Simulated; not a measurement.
# Mg3Al2, a composed functional: a self-consistent calculation at fixed positions

Program: an electronic-structure code (development build), plane waves with its own PAW datasets. The cell is a known structure type with other elements put in, at an estimated volume. It was generated, and needn't be a real material.

## Input

Lengths are in Å, energies in eV and positions fractional. Keys for the starting density, mixing and convergence are left out.

```yaml
crystal:
  lattice:
    - [2.020785, 3.500099, 0.0]
    - [-2.020785, 3.500099, 0.0]
    - [0.0, 0.0, 6.386513]
  atoms:
    - { symbol: Mg, position: [0.0, 0.0, 0.0] }
    - { symbol: Al, position: [0.3333, 0.3333, 0.235] }
    - { symbol: Al, position: [0.6666, 0.6667, 0.765] }
    - { symbol: Mg, position: [0.3333, 0.3333, 0.635] }
    - { symbol: Mg, position: [0.6666, 0.6667, 0.365] }
kpoints:
  mp_grid: { grid: [5, 5, 3], shift: [0.0, 0.0, 0.0] }
magnetization:
  spin_polarized: false
scf:
  occupations: { method: fermi_dirac }
  lower_state_search: "off"
hamiltonian:
  pseudopotentials: { kind: paw }
  xc: { exchange: r2scan, correlation: pbesol }
basis:
  ecutwfc: 500
```

## Result

- Free energy: -6866.4032 eV per cell, -1373.2806 eV per atom (its zero depends on the PAW datasets)
- Energy extrapolated to zero smearing: -6866.3716 eV per cell
- Valence electrons: 36
- k-points at the start of the run: 24
- Spin: not polarised

Electrons near each atom are the smooth valence density's integral over a sphere (radii in Å: Mg 1.40, Al 1.40). The spheres may overlap, only waves up to 11 Å⁻¹ are summed, and the values aren't ionic charges.

| Atom | Electrons |
|---|---|
| Mg 1 | 9.05 |
| Al 2 | 2.30 |
| Al 3 | 2.30 |
| Mg 4 | 9.33 |
| Mg 5 | 9.33 |

Long-wave Fourier components of the smooth valence density, as its integral over the cell times exp(-iG·r), in electrons:

| h k l | d, Å | Re | Im |
|---|---|---|---|
| 0 0 1 | 6.386 | -2.55 | 0.00 |
| 0 1 0 | 3.500 | -0.91 | 0.00 |
| 1 0 0 | 3.500 | -0.91 | 0.00 |
| 1 1 0 | 3.500 | -0.91 | 0.00 |
| 0 0 2 | 3.193 | 4.07 | 0.00 |
| 0 1 1 | 3.069 | 20.2 | 0.00 |
| 0 1 -1 | 3.069 | 3.52 | 0.00 |
| 1 0 1 | 3.069 | 20.2 | 0.00 |
| 1 0 -1 | 3.069 | 3.53 | 0.00 |
| 1 1 1 | 3.069 | 3.53 | 0.00 |
| 1 1 -1 | 3.069 | 20.2 | 0.00 |
| 0 1 2 | 2.359 | -3.64 | 0.00 |
| 0 1 -2 | 2.359 | 17.8 | 0.00 |
| 1 0 2 | 2.359 | -3.64 | 0.00 |

This state isn't known to be the ground state.
